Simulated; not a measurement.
# B2, PBE: a self-consistent calculation at fixed positions

Program: an electronic-structure code (development build), plane waves with its own PAW datasets. The system is an isolated atom, molecule or cluster in a periodic box.

## Input

Lengths are in Å, energies in eV and positions fractional. Keys for the starting density, mixing and convergence are left out.

```yaml
crystal:
  lattice:
    - [9.724745, 0.0, 0.0]
    - [0.0, 9.321359, 0.0]
    - [0.0, 0.0, 8.722971]
  atoms:
    - { symbol: B, position: [0.580197674, 0.441647659, 0.469761925], spin: 2.0 }
    - { symbol: B, position: [0.419802326, 0.558352341, 0.530238075], spin: 2.0 }
kpoints:
  mp_grid: { grid: [1, 1, 1], shift: [0.0, 0.0, 0.0] }
magnetization:
  spin_polarized: true
scf:
  occupations: { method: fermi_dirac, width: 0.0176 }
hamiltonian:
  pseudopotentials: { kind: paw }
  xc: pbe
basis:
  ecutwfc: 420
```

## Result

- Free energy: -302.0264 eV per cell, -151.0132 eV per atom (its zero depends on the PAW datasets)
- Energy extrapolated to zero smearing: -302.0264 eV per cell
- Valence electrons: 6
- k-points at the start of the run: 1 (the crystal's symmetry wasn't imposed)
- Spin: collinear
- Total spin moment of the cell: about 2.0 μB

Electrons near each atom are the smooth valence density's integral over a sphere (radii in Å: B 1.15). The spheres may overlap, only waves up to 11 Å⁻¹ are summed, and the values aren't ionic charges. The spin moments are the program's own, from other spheres that don't overlap.

| Atom | Electrons | Spin moment, μB |
|---|---|---|
| B 1 | 2.07 | 0.41 |
| B 2 | 2.07 | 0.41 |

Long-wave Fourier components of the smooth valence density, as its integral over the cell times exp(-iG·r), in electrons:

| h k l | d, Å | Re | Im |
|---|---|---|---|
| 1 0 0 | 9.725 | -4.74 | 0.01 |
| 0 1 0 | 9.321 | -5.02 | 0.02 |
| 0 0 1 | 8.723 | -5.24 | 0.03 |
| 1 1 0 | 6.729 | 4.94 | -0.04 |
| 1 -1 0 | 6.729 | 3.03 | 0.00 |
| 1 0 1 | 6.494 | 4.70 | -0.04 |
| 1 0 -1 | 6.494 | 3.62 | 0.00 |
| 0 1 1 | 6.369 | 4.12 | -0.02 |
| 0 1 -1 | 6.369 | 4.68 | 0.01 |
| 1 1 1 | 5.328 | -4.60 | 0.06 |
| 1 1 -1 | 5.328 | -4.09 | 0.01 |
| 1 -1 1 | 5.328 | -3.34 | 0.00 |
| 1 -1 -1 | 5.328 | -2.02 | 0.03 |
| 2 0 0 | 4.862 | 2.13 | 0.04 |

This state isn't known to be the ground state.
